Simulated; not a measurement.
# Pd2Zr2, PBE: a self-consistent calculation at fixed positions

Program: an electronic-structure code (development build), plane waves with its own PAW datasets. The cell is a known structure type with other elements put in, then strained and with its atoms displaced. It was generated, and needn't be a real material.

## Input

Lengths are in Å, energies in eV and positions fractional. Keys for the starting density, mixing and convergence are left out.

```yaml
crystal:
  lattice:
    - [3.32913, -0.000703, 0.00267]
    - [-0.000703, 3.313709, 0.001281]
    - [0.005084, 0.002439, 6.318395]
  atoms:
    - { symbol: Pd, position: [0.047732, 0.561103, 0.102633] }
    - { symbol: Pd, position: [0.464831, 0.015231, 0.897399] }
    - { symbol: Zr, position: [0.967581, 0.544709, 0.651683] }
    - { symbol: Zr, position: [0.527315, 0.998823, 0.308025] }
kpoints:
  mp_grid: { grid: [5, 5, 3], shift: [0.5, 0.5, 0.5] }
magnetization:
  spin_polarized: false
scf:
  occupations: { method: fermi_dirac }
  lower_state_search: "off"
hamiltonian:
  pseudopotentials: { kind: paw }
  xc: pbe
basis:
  ecutwfc: 420
```

## Result

- Free energy: -22314.6300 eV per cell, -5578.6575 eV per atom (its zero depends on the PAW datasets)
- Energy extrapolated to zero smearing: -22314.5767 eV per cell
- Valence electrons: 60
- k-points at the start of the run: 38
- Spin: not polarised

Electrons near each atom are the smooth valence density's integral over a sphere (radii in Å: Pd 1.40, Zr 1.40). The spheres may overlap, only waves up to 11 Å⁻¹ are summed, and the values aren't ionic charges.

| Atom | Electrons |
|---|---|
| Pd 1 | 17.73 |
| Pd 2 | 17.65 |
| Zr 3 | 10.10 |
| Zr 4 | 10.30 |

Long-wave Fourier components of the smooth valence density, as the integral over the cell of the density times exp(-iG·r), in electrons:

| h k l | d, Å | Re | Im |
|---|---|---|---|
| 0 0 1 | 6.318 | 16.5 | -1.20 |
| 1 0 0 | 3.329 | -0.33 | -4.03 |
| 0 1 0 | 3.314 | 1.15 | 5.39 |
| 0 0 2 | 3.159 | -0.06 | -1.73 |
| 1 0 1 | 2.947 | -2.00 | -9.15 |
| 1 0 -1 | 2.943 | -0.88 | -2.32 |
| 0 1 1 | 2.936 | 3.78 | 4.99 |
| 0 1 -1 | 2.934 | -0.20 | -1.74 |
| 1 -1 0 | 2.349 | -25.7 | -4.83 |
| 1 1 0 | 2.348 | -24.5 | 5.66 |
| 1 0 2 | 2.293 | 1.24 | -24.9 |
| 1 0 -2 | 2.290 | 1.93 | 20.8 |
| 0 1 2 | 2.287 | 3.51 | 22.9 |
| 0 1 -2 | 2.286 | -6.57 | -22.4 |

This state isn't known to be the ground state.
